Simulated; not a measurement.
# Co2F4, a composed functional: a self-consistent calculation at fixed positions

Program: an electronic-structure code (development build), plane waves with its own PAW datasets. The cell is a known structure type with other elements put in, at an estimated volume. It was generated, and needn't be a real material.

## Input

Lengths are in Å, energies in eV and positions fractional. Keys for the starting density, mixing and convergence are left out.

```yaml
crystal:
  lattice:
    - [4.712758, 0.0, 0.0]
    - [0.0, 4.712758, 0.0]
    - [0.0, 0.0, 3.125554]
  atoms:
    - { symbol: Co, position: [0.0, 0.0, 0.0] }
    - { symbol: Co, position: [0.5, 0.5, 0.5] }
    - { symbol: F, position: [0.3012, 0.3012, 0.0] }
    - { symbol: F, position: [0.1988, 0.8012, 0.5] }
    - { symbol: F, position: [0.6988, 0.6988, 0.0] }
    - { symbol: F, position: [0.8012, 0.1988, 0.5] }
kpoints:
  mp_grid: { grid: [4, 4, 6], shift: [0.5, 0.5, 0.0] }
magnetization:
  spin_polarized: false
scf:
  occupations: { method: fermi_dirac, width: 0.1472 }
  lower_state_search: "off"
hamiltonian:
  pseudopotentials: { kind: paw }
  xc:
    exchange: { pbe: { weight: 1.0, kappa: 0.459, mu: 0.2677 } }
    correlation: pbesol
basis:
  ecutwfc: 420
```

## Result

- Free energy: -13520.3294 eV per cell, -2253.3882 eV per atom (its zero depends on the PAW datasets)
- Energy extrapolated to zero smearing: -13520.0808 eV per cell
- Valence electrons: 62
- k-points at the start of the run: 12
- Spin: not polarised

Electrons near each atom are the smooth valence density's integral over a sphere (radii in Å: Co 1.39, F 0.96). The spheres may overlap, only waves up to 11 Å⁻¹ are summed, and the values aren't ionic charges.

| Atom | Electrons |
|---|---|
| Co 1 | 16.63 |
| Co 2 | 16.63 |
| F 3 | 6.69 |
| F 4 | 6.69 |
| F 5 | 6.69 |
| F 6 | 6.69 |

Long-wave Fourier components of the smooth valence density, as its integral over the cell times exp(-iG·r), in electrons:

| h k l | d, Å | Re | Im |
|---|---|---|---|
| 1 1 0 | 3.332 | 28.3 | 0.00 |
| 1 -1 0 | 3.332 | 28.3 | 0.00 |
| 0 1 1 | 2.605 | 16.9 | 0.00 |
| 0 1 -1 | 2.605 | 16.9 | 0.00 |
| 1 0 1 | 2.605 | 16.9 | 0.00 |
| 1 0 -1 | 2.605 | 16.9 | 0.00 |
| 0 2 0 | 2.356 | 7.04 | 0.00 |
| 2 0 0 | 2.356 | 7.04 | 0.00 |
| 1 1 1 | 2.280 | -16.2 | 0.00 |
| 1 1 -1 | 2.280 | -16.2 | 0.00 |
| 1 -1 1 | 2.280 | 16.2 | 0.00 |
| 1 -1 -1 | 2.280 | 16.2 | 0.00 |
| 1 2 0 | 2.108 | 9.53 | 0.00 |
| 1 -2 0 | 2.108 | -9.53 | 0.00 |

This state isn't known to be the ground state.
